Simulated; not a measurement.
# Ag2Na6S4Se, r2SCAN: a self-consistent calculation at fixed positions

Program: an electronic-structure code (development build), plane waves with its own PAW datasets. The cell is a crystal's, with a point defect. It was generated, and needn't be a real material.

## Input

Lengths are in Å, energies in eV and positions fractional. Keys for the starting density, mixing and convergence are left out.

```yaml
crystal:
  lattice:
    - [0.028711, -0.209754, 7.017026]
    - [6.761442, -0.09833, 0.026563]
    - [3.269415, 6.875182, -3.686569]
  atoms:
    - { symbol: Ag, position: [0.983879, 0.990915, 0.003142] }
    - { symbol: Ag, position: [0.477507, 0.961183, 0.967376] }
    - { symbol: Na, position: [0.201407, 0.540305, 0.968965] }
    - { symbol: Na, position: [0.796317, 0.533963, 0.004641] }
    - { symbol: S, position: [0.104377, 0.14536, 0.216204] }
    - { symbol: S, position: [0.872304, 0.861383, 0.721471] }
    - { symbol: S, position: [0.361337, 0.417122, 0.707431] }
    - { symbol: S, position: [0.663491, 0.545463, 0.279646] }
    - { symbol: Na, position: [0.507856, 0.737849, 0.45762] }
    - { symbol: Na, position: [0.012804, 0.256548, 0.513472] }
    - { symbol: Na, position: [0.479091, 0.231925, 0.500021] }
    - { symbol: Na, position: [0.974318, 0.756041, 0.456928] }
    - { symbol: Se, position: [0.164119, 0.582846, 0.335747] }
kpoints:
  mp_grid: { grid: [3, 3, 3], shift: [0.0, 0.5, 0.0] }
magnetization:
  spin_polarized: false
scf:
  occupations: { method: fermi_dirac }
  lower_state_search: "off"
hamiltonian:
  pseudopotentials: { kind: paw }
  xc: r2scan
total_charge: -1
basis:
  ecutwfc: 500
```

## Result

- Free energy: -33244.7206 eV per cell, -2557.2862 eV per atom (its zero depends on the PAW datasets)
- Energy extrapolated to zero smearing: -33244.6518 eV per cell
- Valence electrons: 133
- k-points at the start of the run: 14
- Spin: not polarised

Electrons near each atom are the smooth valence density's integral over a sphere (radii in Å: Ag 1.40, Na 1.40, S 1.32, Se 1.40). The spheres may overlap, only waves up to 11 Å⁻¹ are summed, and the values aren't ionic charges.

| Atom | Electrons |
|---|---|
| Ag 1 | 18.12 |
| Ag 2 | 17.86 |
| Na 3 | 8.28 |
| Na 4 | 8.28 |
| S 5 | 5.41 |
| S 6 | 5.31 |
| S 7 | 5.24 |
| S 8 | 5.31 |
| Na 9 | 8.36 |
| Na 10 | 8.39 |
| Na 11 | 8.32 |
| Na 12 | 8.40 |
| Se 13 | 15.21 |

Long-wave Fourier components of the smooth valence density, as its integral over the cell times exp(-iG·r), in electrons:

| h k l | d, Å | Re | Im |
|---|---|---|---|
| 0 0 1 | 6.809 | 8.61 | -12.2 |
| 1 0 -1 | 6.383 | 9.65 | 15.2 |
| 0 1 0 | 6.124 | 2.41 | 14.9 |
| 1 0 0 | 6.090 | 14.0 | -12.1 |
| 0 1 1 | 5.987 | 31.9 | 17.8 |
| 1 1 0 | 4.882 | -5.44 | 11.0 |
| 1 -1 -1 | 4.849 | -2.76 | -8.27 |
| 1 1 -1 | 4.087 | 4.67 | -7.15 |
| 1 -1 -2 | 3.987 | -2.63 | 18.6 |
| 1 0 -2 | 3.914 | -9.28 | 6.95 |
| 1 -1 0 | 3.914 | 1.35 | 6.74 |
| 1 1 1 | 3.858 | -3.30 | -13.9 |
| 0 1 -1 | 3.819 | 15.6 | -7.69 |
| 0 1 2 | 3.720 | 3.47 | -5.34 |

This state isn't known to be the ground state.
